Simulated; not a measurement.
# Sr3Ir, a composed functional: a self-consistent calculation at fixed positions

Program: an electronic-structure code (development build), plane waves with its own PAW datasets. The system is an isolated atom, molecule or cluster in a periodic box.

## Input

Lengths are in Å, energies in eV and positions fractional. Keys for the starting density, mixing and convergence are left out.

```yaml
crystal:
  lattice:
    - [15.271192, 0.0, 0.0]
    - [0.0, 11.680376, 0.0]
    - [0.0, 0.0, 13.534681]
  atoms:
    - { symbol: Sr, position: [0.442372778, 0.437008517, 0.377136611] }
    - { symbol: Ir, position: [0.497272424, 0.545218585, 0.545958041], spin: 1 }
    - { symbol: Sr, position: [0.33425181, 0.562991483, 0.622863389] }
    - { symbol: Sr, position: [0.66574819, 0.452980622, 0.528817619] }
kpoints:
  mp_grid: { grid: [1, 1, 1], shift: [0.0, 0.0, 0.0] }
magnetization:
  spin_polarized: true
scf:
  occupations: { method: fermi_dirac, width: 0.0885 }
hamiltonian:
  pseudopotentials: { kind: paw }
  xc: { exchange: r2scan, correlation: pbe }
basis:
  ecutwfc: 500
```

## Result

- Free energy: -22604.5714 eV per cell, -5651.1429 eV per atom (its zero depends on the PAW datasets)
- Energy extrapolated to zero smearing: -22604.5692 eV per cell
- Valence electrons: 47
- k-points at the start of the run: 1
- Spin: collinear
- Total spin moment of the cell: about 1.0 μB

Electrons near each atom are the smooth valence density's integral over a sphere (radii in Å: Sr 1.40, Ir 1.40). The spheres may overlap, only waves up to 11 Å⁻¹ are summed, and the values aren't ionic charges. The spin moments are the program's own, from other spheres that don't overlap.

| Atom | Electrons | Spin moment, μB |
|---|---|---|
| Sr 1 | 8.07 | 0.01 |
| Ir 2 | 15.98 | 0.04 |
| Sr 3 | 8.06 | 0.02 |
| Sr 4 | 8.01 | 0.00 |

Long-wave Fourier components of the smooth valence density, as its integral over the cell times exp(-iG·r), in electrons:

| h k l | d, Å | Re | Im |
|---|---|---|---|
| 1 0 0 | 15.271 | -35.3 | -3.53 |
| 0 0 1 | 13.535 | -38.9 | 6.42 |
| 0 1 0 | 11.680 | -41.8 | 1.91 |
| 1 0 1 | 10.129 | 31.5 | -2.31 |
| 1 0 -1 | 10.129 | 27.7 | 3.39 |
| 1 1 0 | 9.278 | 35.7 | 1.09 |
| 1 -1 0 | 9.278 | 27.7 | 4.73 |
| 0 1 1 | 8.843 | 29.4 | -7.73 |
| 0 1 -1 | 8.843 | 40.4 | 4.10 |
| 1 1 1 | 7.652 | -27.5 | 7.59 |
| 1 1 -1 | 7.652 | -32.8 | -4.06 |
| 1 -1 1 | 7.652 | -29.3 | -2.65 |
| 1 -1 -1 | 7.652 | -17.6 | -2.15 |
| 2 0 0 | 7.636 | 14.3 | 5.94 |

This state isn't known to be the ground state.
